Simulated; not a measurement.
# Ga2CdSe4, a composed functional: a self-consistent calculation at fixed positions

Program: an electronic-structure code (development build), plane waves with its own PAW datasets. The cell is a known structure type with other elements put in, at an estimated volume. It was generated, and needn't be a real material.

## Input

Lengths are in Å, energies in eV and positions fractional. Keys for the starting density, mixing and convergence are left out.

```yaml
crystal:
  lattice:
    - [0.0, 5.794704, 0.0]
    - [5.794704, 0.0, 0.0]
    - [2.897352, 2.897352, -5.234563]
  atoms:
    - { symbol: Ga, position: [0.5, 0.5, 0.0] }
    - { symbol: Ga, position: [0.75, 0.25, 0.5] }
    - { symbol: Cd, position: [0.0, 0.0, 0.0] }
    - { symbol: Se, position: [0.4, 0.41, 0.72] }
    - { symbol: Se, position: [0.59, 0.12, 0.28] }
    - { symbol: Se, position: [0.88, 0.87, 0.72] }
    - { symbol: Se, position: [0.13, 0.6, 0.28] }
kpoints:
  mp_grid: { grid: [4, 4, 4], shift: [0.0, 0.0, 0.0] }
magnetization:
  spin_polarized: false
scf:
  occupations: { method: cold, width: 0.047 }
  lower_state_search: "off"
hamiltonian:
  pseudopotentials: { kind: paw }
  xc:
    exchange: { pbe: { weight: 1.0, kappa: 1.142, mu: 0.1141 } }
    correlation: pbe
basis:
  ecutwfc: 420
```

## Result

- Free energy: -37294.3557 eV per cell, -5327.7651 eV per atom (its zero depends on the PAW datasets)
- Energy extrapolated to zero smearing: -37294.3557 eV per cell
- Valence electrons: 110
- k-points at the start of the run: 14
- Spin: not polarised

Electrons near each atom are the smooth valence density's integral over a sphere (radii in Å: Ga 1.40, Cd 1.40, Se 1.40). The spheres may overlap, only waves up to 11 Å⁻¹ are summed, and the values aren't ionic charges.

| Atom | Electrons |
|---|---|
| Ga 1 | 12.15 |
| Ga 2 | 12.23 |
| Cd 3 | 18.78 |
| Se 4 | 15.08 |
| Se 5 | 15.08 |
| Se 6 | 15.08 |
| Se 7 | 15.08 |

Long-wave Fourier components of the smooth valence density, as its integral over the cell times exp(-iG·r), in electrons:

| h k l | d, Å | Re | Im |
|---|---|---|---|
| 0 0 1 | 5.235 | 6.77 | 0.00 |
| 0 1 0 | 5.070 | 2.65 | -9.74 |
| 0 1 1 | 5.070 | 2.65 | 9.74 |
| 1 0 0 | 5.070 | 2.65 | 9.74 |
| 1 0 1 | 5.070 | 2.65 | -9.74 |
| 1 1 1 | 4.098 | 16.1 | 0.00 |
| 1 -1 0 | 4.098 | 16.1 | 0.00 |
| 1 1 0 | 3.227 | 32.7 | 44.3 |
| 1 1 2 | 3.227 | 32.7 | -44.3 |
| 1 -1 1 | 3.227 | 32.7 | 44.3 |
| 1 -1 -1 | 3.227 | 32.7 | -44.3 |
| 0 1 2 | 2.990 | 8.01 | -9.52 |
| 0 1 -1 | 2.990 | 8.01 | 9.52 |
| 1 0 2 | 2.990 | 8.01 | 9.52 |

This state isn't known to be the ground state.
